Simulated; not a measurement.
# C3Mg3La3, a composed functional: a self-consistent calculation at fixed positions

Program: an electronic-structure code (development build), plane waves with its own PAW datasets. The cell is a known structure type with other elements put in, at an estimated volume. It was generated, and needn't be a real material.

## Input

Lengths are in Å, energies in eV and positions fractional. Keys for the starting density, mixing and convergence are left out.

```yaml
crystal:
  lattice:
    - [7.093124, 0.0, 0.0]
    - [-3.546562, 6.14283, 0.0]
    - [0.0, 0.0, 4.288345]
  atoms:
    - { symbol: C, position: [0.3333, 0.6667, 0.5] }
    - { symbol: C, position: [0.6667, 0.3333, 0.5] }
    - { symbol: C, position: [0.0, 0.0, 0.0] }
    - { symbol: Mg, position: [0.2415, 0.0, 0.5] }
    - { symbol: Mg, position: [0.7585, 0.7585, 0.5] }
    - { symbol: Mg, position: [0.0, 0.2415, 0.5] }
    - { symbol: La, position: [0.57829, 0.0, 0.0] }
    - { symbol: La, position: [0.42171, 0.42171, 0.0] }
    - { symbol: La, position: [0.0, 0.57829, 0.0] }
kpoints:
  mp_grid: { grid: [3, 3, 4], shift: [0.0, 0.0, 0.0] }
magnetization:
  spin_polarized: false
scf:
  occupations: { method: fermi_dirac }
  lower_state_search: "off"
hamiltonian:
  pseudopotentials: { kind: paw }
  xc: { exchange: { pbe: 0.43, slater: 0.57 }, correlation: pbe }
basis:
  ecutwfc: 420
```

## Result

- Free energy: -24780.0348 eV per cell, -2753.3372 eV per atom (its zero depends on the PAW datasets)
- Energy extrapolated to zero smearing: -24779.9122 eV per cell
- Valence electrons: 75
- k-points at the start of the run: 12
- Spin: not polarised

Electrons near each atom are the smooth valence density's integral over a sphere (radii in Å: C 1.06, Mg 1.40, La 1.40). The spheres may overlap, only waves up to 11 Å⁻¹ are summed, and the values aren't ionic charges.

| Atom | Electrons |
|---|---|
| C 1 | 3.26 |
| C 2 | 3.26 |
| C 3 | 3.22 |
| Mg 4 | 8.96 |
| Mg 5 | 8.96 |
| Mg 6 | 8.96 |
| La 7 | 8.21 |
| La 8 | 8.21 |
| La 9 | 8.21 |

Long-wave Fourier components of the smooth valence density, as its integral over the cell times exp(-iG·r), in electrons:

| h k l | d, Å | Re | Im |
|---|---|---|---|
| 0 1 0 | 6.143 | 3.49 | 0.00 |
| 1 0 0 | 6.143 | 3.49 | 0.00 |
| 1 -1 0 | 6.143 | 3.49 | 0.00 |
| 0 0 1 | 4.288 | -8.47 | 0.00 |
| 1 1 0 | 3.547 | -4.53 | -5.14 |
| 1 -2 0 | 3.547 | -4.53 | -5.14 |
| 2 -1 0 | 3.547 | -4.53 | 5.14 |
| 0 1 1 | 3.516 | -6.77 | 0.00 |
| 0 1 -1 | 3.516 | -6.77 | 0.00 |
| 1 0 1 | 3.516 | -6.77 | 0.00 |
| 1 0 -1 | 3.516 | -6.77 | 0.00 |
| 1 -1 1 | 3.516 | -6.77 | 0.00 |
| 1 -1 -1 | 3.516 | -6.77 | 0.00 |
| 0 2 0 | 3.071 | 1.57 | 0.00 |

This state isn't known to be the ground state.
